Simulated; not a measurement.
# Pt2Ca6H4, PBE: a self-consistent calculation at fixed positions

Program: an electronic-structure code (development build), plane waves with its own PAW datasets. The cell is a known structure type with other elements put in, at an estimated volume. It was generated, and needn't be a real material.

## Input

Lengths are in Å, energies in eV and positions fractional. Keys for the starting density, mixing and convergence are left out.

```yaml
crystal:
  lattice:
    - [4.297845, 5.515977, 0.0]
    - [4.297845, -5.515977, 0.0]
    - [0.0, 0.0, -5.054405]
  atoms:
    - { symbol: Pt, position: [0.69275, 0.30725, 0.75] }
    - { symbol: Pt, position: [0.30725, 0.69275, 0.25] }
    - { symbol: Ca, position: [0.1099, 0.8901, 0.75] }
    - { symbol: Ca, position: [0.8901, 0.1099, 0.25] }
    - { symbol: Ca, position: [0.591, 0.8142, 0.75] }
    - { symbol: Ca, position: [0.409, 0.1858, 0.25] }
    - { symbol: Ca, position: [0.8142, 0.591, 0.25] }
    - { symbol: Ca, position: [0.1858, 0.409, 0.75] }
    - { symbol: H, position: [0.149, 0.149, 0.0] }
    - { symbol: H, position: [0.851, 0.851, 0.5] }
    - { symbol: H, position: [0.851, 0.851, 0.0] }
    - { symbol: H, position: [0.149, 0.149, 0.5] }
kpoints:
  mp_grid: { grid: [3, 3, 4], shift: [0.0, 0.0, 0.5] }
magnetization:
  spin_polarized: false
scf:
  occupations: { method: cold, width: 0.1479 }
  lower_state_search: "off"
hamiltonian:
  pseudopotentials: { kind: paw }
  xc: pbe
basis:
  ecutwfc: 420
```

## Result

- Free energy: -36016.9524 eV per cell, -3001.4127 eV per atom (its zero depends on the PAW datasets)
- Energy extrapolated to zero smearing: -36016.9536 eV per cell
- Valence electrons: 100
- k-points at the start of the run: 8
- Spin: not polarised

Electrons near each atom are the smooth valence density's integral over a sphere (radii in Å: Pt 1.40, Ca 1.40, H 0.66). The spheres may overlap, only waves up to 11 Å⁻¹ are summed, and the values aren't ionic charges.

| Atom | Electrons |
|---|---|
| Pt 1 | 16.79 |
| Pt 2 | 16.79 |
| Ca 3 | 8.53 |
| Ca 4 | 8.53 |
| Ca 5 | 8.46 |
| Ca 6 | 8.46 |
| Ca 7 | 8.46 |
| Ca 8 | 8.46 |
| H 9 | 0.71 |
| H 10 | 0.71 |
| H 11 | 0.71 |
| H 12 | 0.71 |

Long-wave Fourier components of the smooth valence density, as its integral over the cell times exp(-iG·r), in electrons:

| h k l | d, Å | Re | Im |
|---|---|---|---|
| 0 1 0 | 6.780 | -3.62 | 0.00 |
| 1 0 0 | 6.780 | -3.62 | 0.00 |
| 1 -1 0 | 5.516 | -11.1 | 0.00 |
| 1 1 0 | 4.298 | 17.8 | 0.00 |
| 0 1 1 | 4.052 | 11.5 | 0.00 |
| 0 1 -1 | 4.052 | -11.5 | 0.00 |
| 1 0 1 | 4.052 | -11.5 | 0.00 |
| 1 0 -1 | 4.052 | 11.5 | 0.00 |
| 1 -1 1 | 3.727 | 4.03 | 0.00 |
| 1 -1 -1 | 3.727 | -4.03 | 0.00 |
| 0 2 0 | 3.390 | -20.3 | 0.00 |
| 2 0 0 | 3.390 | -20.3 | 0.00 |
| 1 -2 0 | 3.381 | 21.1 | 0.00 |
| 2 -1 0 | 3.381 | 21.1 | 0.00 |

This state isn't known to be the ground state.
